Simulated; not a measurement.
# CoCl2, a composed functional: a self-consistent calculation at fixed positions

Program: an electronic-structure code (development build), plane waves with its own PAW datasets. The cell is a known structure type with other elements put in, then strained and with its atoms displaced. It was generated, and needn't be a real material.

## Input

Lengths are in Å, energies in eV and positions fractional. Keys for the starting density, mixing and convergence are left out.

```yaml
crystal:
  lattice:
    - [-0.007148, -1.918521, 3.047294]
    - [0.900388, -1.519962, -3.000851]
    - [5.166588, 1.737565, 3.091678]
  atoms:
    - { symbol: Co, position: [0.982156, 0.942197, 0.007768], spin: 3.0 }
    - { symbol: Cl, position: [0.720322, 0.263261, 0.778193], spin: 0.0 }
    - { symbol: Cl, position: [0.257868, 0.707643, 0.221076], spin: 0.0 }
kpoints:
  mp_grid: { grid: [4, 4, 2], shift: [0, 0, 0] }
magnetization:
  spin_polarized: true
scf:
  occupations: { method: methfessel_paxton, width: 0.0561 }
hamiltonian:
  pseudopotentials: { kind: paw }
  xc:
    exchange: pbe
    correlation: pbe
    exx: { coeff: 0.218, omega: 0.221 }
basis:
  ecutwfc: 420
```

## Result

The hybrid ran on the mesh above. Its free energy and density were then corrected to a 6×6×3 mesh, by adding the change that a PBE run showed between the two meshes.

- Free energy: -7287.7245 eV per cell, -2429.2415 eV per atom (its zero depends on the PAW datasets)
- Valence electrons: 31
- k-points at the start of the run: 20
- Spin: collinear
- Total spin moment of the cell: about 3.0 μB

Electrons near each atom are the smooth valence density's integral over a sphere (radii in Å: Co 1.39, Cl 1.28). The spheres may overlap, only waves up to 11 Å⁻¹ are summed, and the values aren't ionic charges. The spin moments are the program's own, from other spheres that don't overlap.

| Atom | Electrons | Spin moment, μB |
|---|---|---|
| Co 1 | 16.27 | 2.58 |
| Cl 2 | 6.32 | 0.11 |
| Cl 3 | 6.32 | 0.12 |

Long-wave Fourier components of the smooth valence density, as its integral over the cell times exp(-iG·r), in electrons:

| h k l | d, Å | Re | Im |
|---|---|---|---|
| 0 0 1 | 5.862 | 17.4 | -0.72 |
| 1 0 0 | 3.100 | 11.6 | 1.35 |
| 1 -1 1 | 3.029 | 12.7 | -3.70 |
| 0 1 0 | 2.934 | 10.2 | 4.25 |
| 0 0 2 | 2.931 | 5.99 | -1.23 |
| 0 1 -1 | 2.917 | 4.46 | 4.33 |
| 1 0 1 | 2.894 | 5.52 | 0.31 |
| 1 -1 0 | 2.869 | 5.48 | -2.90 |
| 1 0 -1 | 2.608 | 16.7 | 2.20 |
| 1 -1 2 | 2.542 | 16.0 | -4.01 |
| 0 1 1 | 2.404 | 14.8 | 3.81 |
| 0 1 -2 | 2.377 | 8.88 | 4.82 |
| 1 -1 -1 | 2.281 | 8.43 | -2.11 |
| 1 0 2 | 2.277 | 9.53 | 0.07 |

This state isn't known to be the ground state.
